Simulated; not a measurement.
# ReK2Br6, PBE: a self-consistent calculation at fixed positions

Program: an electronic-structure code (development build), plane waves with its own PAW datasets. The cell is disordered. It was generated, and needn't be a real material.

## Input

Lengths are in Å, energies in eV and positions fractional. Keys for the starting density, mixing and convergence are left out.

```yaml
crystal:
  lattice:
    - [6.303999, -0.202206, 0.365644]
    - [-0.519559, 7.310593, -1.175706]
    - [0.010716, 0.053791, 6.275553]
  atoms:
    - { symbol: Re, position: [0.461229, 0.612798, 0.265265] }
    - { symbol: K, position: [0.148901, 0.723575, 0.790382] }
    - { symbol: K, position: [0.82158, 0.009887, 0.460792] }
    - { symbol: Br, position: [0.972232, 0.583571, 0.27211] }
    - { symbol: Br, position: [0.703329, 0.451489, 0.611385] }
    - { symbol: Br, position: [0.140793, 0.298271, 0.972331] }
    - { symbol: Br, position: [0.272532, 0.308232, 0.527145] }
    - { symbol: Br, position: [0.520583, 0.205356, 0.139693] }
    - { symbol: Br, position: [0.658191, 0.863113, 0.941582] }
kpoints:
  mp_grid: { grid: [3, 3, 3], shift: [0.0, 0.0, 0.5] }
magnetization:
  spin_polarized: false
scf:
  occupations: { method: fermi_dirac }
  lower_state_search: "off"
hamiltonian:
  pseudopotentials: { kind: paw }
  xc: pbe
basis:
  ecutwfc: 420
```

## Result

- Free energy: -30640.3627 eV per cell, -3404.4847 eV per atom (its zero depends on the PAW datasets)
- Energy extrapolated to zero smearing: -30640.1411 eV per cell
- Valence electrons: 75
- k-points at the start of the run: 14
- Spin: not polarised

Electrons near each atom are the smooth valence density's integral over a sphere (radii in Å: Re 1.40, K 1.40, Br 1.40). The spheres may overlap, only waves up to 11 Å⁻¹ are summed, and the values aren't ionic charges.

| Atom | Electrons |
|---|---|
| Re 1 | 12.93 |
| K 2 | 7.81 |
| K 3 | 7.81 |
| Br 4 | 5.97 |
| Br 5 | 5.98 |
| Br 6 | 5.97 |
| Br 7 | 5.97 |
| Br 8 | 5.95 |
| Br 9 | 5.99 |

Long-wave Fourier components of the smooth valence density, as the integral over the cell of the density times exp(-iG·r), in electrons:

| h k l | d, Å | Re | Im |
|---|---|---|---|
| 0 1 0 | 7.300 | -13.1 | 4.38 |
| 1 0 0 | 6.273 | -6.64 | -0.33 |
| 0 0 1 | 6.199 | -2.73 | -9.55 |
| 0 1 -1 | 5.103 | 1.69 | -4.19 |
| 1 -1 0 | 5.020 | 6.40 | 10.1 |
| 1 1 0 | 4.533 | 2.01 | 9.03 |
| 1 0 1 | 4.508 | 0.13 | 6.04 |
| 0 1 1 | 4.420 | 2.93 | 8.57 |
| 1 0 -1 | 4.316 | -4.35 | -16.3 |
| 1 -1 1 | 4.186 | 1.83 | -5.40 |
| 1 1 -1 | 3.765 | -7.10 | 1.05 |
| 1 -1 -1 | 3.668 | -12.1 | 5.79 |
| 0 2 0 | 3.650 | -3.20 | -6.98 |
| 1 1 1 | 3.561 | -8.76 | -4.18 |

This state isn't known to be the ground state.
